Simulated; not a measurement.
# Y2O4Cu2, r2SCAN: a self-consistent calculation at fixed positions

Program: an electronic-structure code (development build), plane waves with its own PAW datasets. The cell matches entry 1531596 of the Crystallography Open Database, at 1.016 times its volume per atom.

## Input

Lengths are in Å, energies in eV and positions fractional. Keys for the starting density, mixing and convergence are left out.

```yaml
crystal:
  lattice:
    - [3.55782072, 0.0, 0.0]
    - [-1.77891036, 3.081159, 0.0]
    - [0.0, 0.0, 11.46461402]
  atoms:
    - { symbol: "Y", position: [0.0, 0.0, 0.0], spin: 0.0 }
    - { symbol: "Y", position: [0.0, 0.0, 0.5], spin: 0.0 }
    - { symbol: O, position: [0.3333, 0.6667, 0.0905], spin: 0.0 }
    - { symbol: O, position: [0.6666, 0.3333, 0.5905], spin: 0.0 }
    - { symbol: O, position: [0.3333, 0.6667, 0.4095], spin: 0.0 }
    - { symbol: O, position: [0.6667, 0.3334, 0.9095], spin: 0.0 }
    - { symbol: Cu, position: [0.3333, 0.6667, 0.25], spin: 1.0 }
    - { symbol: Cu, position: [0.6666, 0.3333, 0.75], spin: 1.0 }
kpoints:
  mp_grid: { grid: [6, 6, 2], shift: [0.0, 0.0, 0.0] }
magnetization:
  spin_polarized: true
scf:
  occupations: { method: fermi_dirac }
hamiltonian:
  pseudopotentials: { kind: paw }
  xc: r2scan
basis:
  ecutwfc: 500
```

## Result

- Free energy: -23266.6025 eV per cell, -2908.3253 eV per atom (its zero depends on the PAW datasets)
- Energy extrapolated to zero smearing: -23266.6025 eV per cell
- Valence electrons: 84
- k-points at the start of the run: 40
- Spin: collinear, with every site's spin moment under 0.01 μB

Electrons near each atom are the smooth valence density's integral over a sphere (radii in Å: Y 1.40, O 0.95, Cu 1.40). The spheres may overlap, only waves up to 11 Å⁻¹ are summed, and the values aren't ionic charges.

| Atom | Electrons |
|---|---|
| Y 1 | 8.95 |
| Y 2 | 8.95 |
| O 3 | 5.77 |
| O 4 | 5.77 |
| O 5 | 5.77 |
| O 6 | 5.77 |
| Cu 7 | 18.99 |
| Cu 8 | 18.99 |

Long-wave Fourier components of the smooth valence density, as its integral over the cell times exp(-iG·r), in electrons:

| h k l | d, Å | Re | Im |
|---|---|---|---|
| 0 0 2 | 5.732 | -8.38 | 0.00 |
| 1 0 0 | 3.081 | -13.2 | -0.01 |
| 1 -1 0 | 3.081 | -13.2 | -0.01 |
| 0 1 0 | 3.081 | -13.2 | 0.00 |
| 1 0 1 | 2.976 | -33.5 | -0.01 |
| 1 0 -1 | 2.976 | 33.5 | 0.01 |
| 1 -1 1 | 2.976 | 33.5 | 0.01 |
| 1 -1 -1 | 2.976 | -33.5 | -0.01 |
| 0 1 1 | 2.976 | 33.5 | 0.00 |
| 0 1 -1 | 2.976 | -33.5 | 0.00 |
| 0 0 4 | 2.866 | 27.4 | 0.00 |
| 1 0 2 | 2.714 | 19.6 | 0.01 |
| 1 0 -2 | 2.714 | 19.6 | 0.00 |
| 1 -1 2 | 2.714 | 19.6 | 0.00 |

This state isn't known to be the ground state.
